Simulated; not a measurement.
# Re2Br6K2Cs2Cl6, r2SCAN: a self-consistent calculation at fixed positions

Program: an electronic-structure code (development build), plane waves with its own PAW datasets. The cell is a stack of two films. It was generated, and needn't be a real material.

## Input

Lengths are in Å, energies in eV and positions fractional. Keys for the starting density, mixing and convergence are left out.

```yaml
crystal:
  lattice:
    - [7.225441, 0.004727, -0.001085]
    - [-3.608626, 6.276112, -0.006503]
    - [-0.00186, -0.013955, 12.425754]
  atoms:
    - { symbol: Re, position: [0.646763, 0.727679, 0.241853] }
    - { symbol: Br, position: [0.812725, 0.046837, 0.125713] }
    - { symbol: Br, position: [0.491136, 0.892138, 0.361167] }
    - { symbol: Br, position: [0.487598, 0.409028, 0.361635] }
    - { symbol: Br, position: [0.80736, 0.572325, 0.127159] }
    - { symbol: Br, position: [0.967205, 0.893739, 0.3645] }
    - { symbol: Br, position: [0.334215, 0.572902, 0.127378] }
    - { symbol: K, position: [0.979736, 0.395882, 0.370101] }
    - { symbol: K, position: [0.310699, 0.055863, 0.123192] }
    - { symbol: Cs, position: [0.803208, 0.999287, 0.587389] }
    - { symbol: Cs, position: [0.14398, 0.673393, 0.819173] }
    - { symbol: Cl, position: [0.112369, 0.157156, 0.826903] }
    - { symbol: Cl, position: [0.279173, 0.971122, 0.578853] }
    - { symbol: Cl, position: [0.832788, 0.512947, 0.5785] }
    - { symbol: Cl, position: [0.649501, 0.699247, 0.831312] }
    - { symbol: Cl, position: [0.294388, 0.513547, 0.575654] }
    - { symbol: Cl, position: [0.655125, 0.153207, 0.828009] }
    - { symbol: Re, position: [0.799526, 0.002944, 0.934295] }
kpoints:
  mp_grid: { grid: [3, 3, 2], shift: [0.0, 0.5, 0.0] }
magnetization:
  spin_polarized: false
scf:
  occupations: { method: fermi_dirac, width: 0.0193 }
  lower_state_search: "off"
hamiltonian:
  pseudopotentials: { kind: paw }
  xc: r2scan
basis:
  ecutwfc: 500
```

## Result

- Free energy: -59492.5683 eV per cell, -3305.1427 eV per atom (its zero depends on the PAW datasets)
- Energy extrapolated to zero smearing: -59492.5525 eV per cell
- Valence electrons: 150
- k-points at the start of the run: 10
- Spin: not polarised

Electrons near each atom are the smooth valence density's integral over a sphere (radii in Å: Re 1.40, Br 1.40, K 1.40, Cs 1.40, Cl 1.28). The spheres may overlap, only waves up to 11 Å⁻¹ are summed, and the values aren't ionic charges.

| Atom | Electrons |
|---|---|
| Re 1 | 13.66 |
| Br 2 | 6.32 |
| Br 3 | 6.13 |
| Br 4 | 6.07 |
| Br 5 | 6.19 |
| Br 6 | 6.13 |
| Br 7 | 6.20 |
| K 8 | 7.80 |
| K 9 | 7.78 |
| Cs 10 | 6.70 |
| Cs 11 | 6.68 |
| Cl 12 | 6.20 |
| Cl 13 | 6.08 |
| Cl 14 | 6.11 |
| Cl 15 | 6.24 |
| Cl 16 | 6.10 |
| Cl 17 | 6.26 |
| Re 18 | 13.63 |

Long-wave Fourier components of the smooth valence density, as its integral over the cell times exp(-iG·r), in electrons:

| h k l | d, Å | Re | Im |
|---|---|---|---|
| 0 0 1 | 12.426 | 2.83 | -10.9 |
| 0 1 0 | 6.279 | 13.4 | 16.6 |
| 1 0 0 | 6.266 | 0.50 | 22.7 |
| 1 -1 0 | 6.259 | 12.7 | 21.8 |
| 0 0 2 | 6.213 | -8.31 | 6.69 |
| 0 1 -1 | 5.609 | 4.63 | -8.43 |
| 0 1 1 | 5.599 | 25.1 | 8.71 |
| 1 0 -1 | 5.598 | -5.43 | -1.18 |
| 1 0 1 | 5.592 | 3.62 | 22.4 |
| 1 -1 1 | 5.592 | 5.48 | -2.15 |
| 1 -1 -1 | 5.588 | 7.98 | 20.0 |
| 0 1 -2 | 4.421 | 4.09 | -16.6 |
| 1 0 -2 | 4.415 | 20.0 | -8.12 |
| 1 -1 2 | 4.411 | -19.8 | 0.76 |

This state isn't known to be the ground state.
